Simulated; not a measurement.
# Cl4PdK2, a composed functional: a self-consistent calculation at fixed positions

Program: an electronic-structure code (development build), plane waves with its own PAW datasets. The cell is a known structure type with other elements put in, at an estimated volume. It was generated, and needn't be a real material.

## Input

Lengths are in Å, energies in eV and positions fractional. Keys for the starting density, mixing and convergence are left out.

```yaml
crystal:
  lattice:
    - [7.11420343, 0.0, 0.0]
    - [0.0, 7.11420343, 0.0]
    - [0.0, 0.0, 4.13754881]
  atoms:
    - { symbol: Cl, position: [0.23323, 0.23323, 0.0] }
    - { symbol: Cl, position: [0.76677, 0.23323, 0.0] }
    - { symbol: Cl, position: [0.76677, 0.76677, 0.0] }
    - { symbol: Cl, position: [0.23323, 0.76677, 0.0] }
    - { symbol: Pd, position: [0.0, 0.0, 0.0] }
    - { symbol: K, position: [0.5, 0.0, 0.5] }
    - { symbol: K, position: [0.0, 0.5, 0.5] }
kpoints:
  mp_grid: { grid: [3, 3, 4], shift: [0.5, 0.5, 0.0] }
magnetization:
  spin_polarized: false
scf:
  occupations: { method: fermi_dirac, width: 0.1162 }
  lower_state_search: "off"
hamiltonian:
  pseudopotentials: { kind: paw }
  xc: { exchange: rpw86, correlation: lda }
basis:
  ecutwfc: 420
```

## Result

- Free energy: -14685.4213 eV per cell, -2097.9173 eV per atom (its zero depends on the PAW datasets)
- Energy extrapolated to zero smearing: -14685.4201 eV per cell
- Valence electrons: 64
- k-points at the start of the run: 9
- Spin: not polarised

Electrons near each atom are the smooth valence density's integral over a sphere (radii in Å: Cl 1.28, Pd 1.40, K 1.40). The spheres may overlap, only waves up to 11 Å⁻¹ are summed, and the values aren't ionic charges.

| Atom | Electrons |
|---|---|
| Cl 1 | 6.25 |
| Cl 2 | 6.25 |
| Cl 3 | 6.25 |
| Cl 4 | 6.25 |
| Pd 5 | 17.28 |
| K 6 | 7.81 |
| K 7 | 7.81 |

Long-wave Fourier components of the smooth valence density, as its integral over the cell times exp(-iG·r), in electrons:

| h k l | d, Å | Re | Im |
|---|---|---|---|
| 0 1 0 | 7.114 | 19.1 | 0.00 |
| 1 0 0 | 7.114 | 19.1 | 0.00 |
| 1 1 0 | 5.030 | 1.42 | 0.00 |
| 1 -1 0 | 5.030 | 1.42 | 0.00 |
| 0 0 1 | 4.138 | 21.0 | 0.00 |
| 0 1 1 | 3.577 | 14.8 | 0.00 |
| 0 1 -1 | 3.577 | 14.8 | 0.00 |
| 1 0 1 | 3.577 | 14.8 | 0.00 |
| 1 0 -1 | 3.577 | 14.8 | 0.00 |
| 0 2 0 | 3.557 | 7.53 | 0.00 |
| 2 0 0 | 3.557 | 7.53 | 0.00 |
| 1 1 1 | 3.196 | 22.9 | 0.00 |
| 1 1 -1 | 3.196 | 22.9 | 0.00 |
| 1 -1 1 | 3.196 | 22.9 | 0.00 |

This state isn't known to be the ground state.
